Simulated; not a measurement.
# CsHgCl3, PBE: a self-consistent calculation at fixed positions

Program: an electronic-structure code (development build), plane waves with its own PAW datasets. The cell matches entry 1010121 of the Crystallography Open Database, at 1.001 times its volume per atom.

## Input

Lengths are in Å, energies in eV and positions fractional. Keys for the starting density, mixing and convergence are left out.

```yaml
crystal:
  lattice:
    - [5.441713, 0.0, 0.0]
    - [0.0, 5.441713, 0.0]
    - [0.0, 0.0, 5.441713]
  atoms:
    - { symbol: Cs, position: [0.0, 0.0, 0.0] }
    - { symbol: Hg, position: [0.5, 0.5, 0.5] }
    - { symbol: Cl, position: [0.0, 0.5, 0.5] }
    - { symbol: Cl, position: [0.5, 0.0, 0.5] }
    - { symbol: Cl, position: [0.5, 0.5, 0.0] }
kpoints:
  mp_grid: { grid: [4, 4, 4], shift: [0.5, 0.5, 0.5] }
magnetization:
  spin_polarized: false
scf:
  occupations: { method: fermi_dirac }
  lower_state_search: "off"
hamiltonian:
  pseudopotentials: { kind: paw }
  xc: pbe
basis:
  ecutwfc: 420
```

## Result

- Free energy: -22728.5868 eV per cell, -4545.7174 eV per atom (its zero depends on the PAW datasets)
- Energy extrapolated to zero smearing: -22728.5832 eV per cell
- Valence electrons: 50
- k-points at the start of the run: 4
- Spin: not polarised

Electrons near each atom are the smooth valence density's integral over a sphere (radii in Å: Cs 1.40, Hg 1.40, Cl 1.28). The spheres may overlap, only waves up to 11 Å⁻¹ are summed, and the values aren't ionic charges.

| Atom | Electrons |
|---|---|
| Cs 1 | 6.68 |
| Hg 2 | 18.35 |
| Cl 3 | 6.16 |
| Cl 4 | 6.16 |
| Cl 5 | 6.16 |

Long-wave Fourier components of the smooth valence density, as its integral over the cell times exp(-iG·r), in electrons:

| h k l | d, Å | Re | Im |
|---|---|---|---|
| 0 0 1 | 5.442 | -16.5 | 0.00 |
| 0 1 0 | 5.442 | -16.5 | 0.00 |
| 1 0 0 | 5.442 | -16.5 | 0.00 |
| 0 1 1 | 3.848 | 14.4 | 0.00 |
| 0 1 -1 | 3.848 | 14.4 | 0.00 |
| 1 0 1 | 3.848 | 14.4 | 0.00 |
| 1 0 -1 | 3.848 | 14.4 | 0.00 |
| 1 1 0 | 3.848 | 14.4 | 0.00 |
| 1 -1 0 | 3.848 | 14.4 | 0.00 |
| 1 1 1 | 3.142 | 1.59 | 0.00 |
| 1 1 -1 | 3.142 | 1.59 | 0.00 |
| 1 -1 1 | 3.142 | 1.59 | 0.00 |
| 1 -1 -1 | 3.142 | 1.59 | 0.00 |
| 0 0 2 | 2.721 | 22.8 | 0.00 |

This state isn't known to be the ground state.
